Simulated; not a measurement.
# Hg8I4O4, PBEsol: a self-consistent calculation at fixed positions

Program: an electronic-structure code (development build), plane waves with its own PAW datasets. The cell is strained, with displaced atoms. It was generated, and needn't be a real material.

## Input

Lengths are in Å, energies in eV and positions fractional. Keys for the starting density, mixing and convergence are left out.

```yaml
crystal:
  lattice:
    - [0.102696, 6.896131, -0.103082]
    - [8.610371, -3.318588, -0.174283]
    - [1.495566, 0.116762, -6.553439]
  atoms:
    - { symbol: Hg, position: [0.75387, 0.852833, 0.793294] }
    - { symbol: Hg, position: [0.92798, 0.137262, 0.728197] }
    - { symbol: Hg, position: [0.243951, 0.148148, 0.226064] }
    - { symbol: Hg, position: [0.101751, 0.870849, 0.249338] }
    - { symbol: Hg, position: [0.339888, 0.49295, 0.773659] }
    - { symbol: Hg, position: [0.868646, 0.506649, 0.698461] }
    - { symbol: Hg, position: [0.66534, 0.498864, 0.212746] }
    - { symbol: Hg, position: [0.148495, 0.477704, 0.301345] }
    - { symbol: I, position: [0.461218, 0.240291, 0.67956] }
    - { symbol: I, position: [0.228424, 0.753166, 0.810347] }
    - { symbol: I, position: [0.517577, 0.740006, 0.327599] }
    - { symbol: I, position: [0.788404, 0.243606, 0.178167] }
    - { symbol: O, position: [0.644338, 0.593463, 0.860301] }
    - { symbol: O, position: [0.045668, 0.407255, 0.627945] }
    - { symbol: O, position: [0.334446, 0.399659, 0.151034] }
    - { symbol: O, position: [0.943034, 0.591971, 0.347406] }
kpoints:
  mp_grid: { grid: [3, 2, 3], shift: [0.0, 0.5, 0.5] }
magnetization:
  spin_polarized: false
scf:
  occupations: { method: gaussian, width: 0.0208 }
  lower_state_search: "off"
hamiltonian:
  pseudopotentials: { kind: paw }
  xc: pbesol
basis:
  ecutwfc: 420
```

## Result

- Free energy: -141308.8189 eV per cell, -8831.8012 eV per atom (its zero depends on the PAW datasets)
- Energy extrapolated to zero smearing: -141308.8189 eV per cell
- Valence electrons: 252
- k-points at the start of the run: 9
- Spin: not polarised

Electrons near each atom are the smooth valence density's integral over a sphere (radii in Å: Hg 1.40, I 1.40, O 0.95). The spheres may overlap, only waves up to 11 Å⁻¹ are summed, and the values aren't ionic charges.

| Atom | Electrons |
|---|---|
| Hg 1 | 18.64 |
| Hg 2 | 18.62 |
| Hg 3 | 18.71 |
| Hg 4 | 18.62 |
| Hg 5 | 18.60 |
| Hg 6 | 18.88 |
| Hg 7 | 18.62 |
| Hg 8 | 18.87 |
| I 9 | 15.08 |
| I 10 | 15.09 |
| I 11 | 15.09 |
| I 12 | 15.10 |
| O 13 | 5.53 |
| O 14 | 5.71 |
| O 15 | 5.61 |
| O 16 | 5.58 |

Long-wave Fourier components of the smooth valence density, as the integral over the cell of the density times exp(-iG·r), in electrons:

| h k l | d, Å | Re | Im |
|---|---|---|---|
| 0 1 0 | 8.393 | -45.3 | -3.68 |
| 0 0 1 | 6.510 | -1.04 | -0.46 |
| 1 0 0 | 6.426 | 16.0 | -6.02 |
| 1 -1 0 | 6.326 | 14.5 | 3.17 |
| 0 1 1 | 5.899 | 3.16 | 3.35 |
| 1 0 1 | 4.879 | -28.6 | 3.90 |
| 1 -1 -1 | 4.697 | 37.3 | -2.55 |
| 0 1 -1 | 4.620 | 11.8 | 2.02 |
| 1 -1 1 | 4.393 | -13.8 | -2.91 |
| 1 1 0 | 4.392 | 10.1 | -5.50 |
| 1 0 -1 | 4.319 | 12.7 | 3.80 |
| 1 -2 0 | 4.298 | 18.6 | -1.13 |
| 0 2 0 | 4.196 | 6.39 | 1.24 |
| 1 1 1 | 4.063 | -9.80 | -1.05 |

This state isn't known to be the ground state.
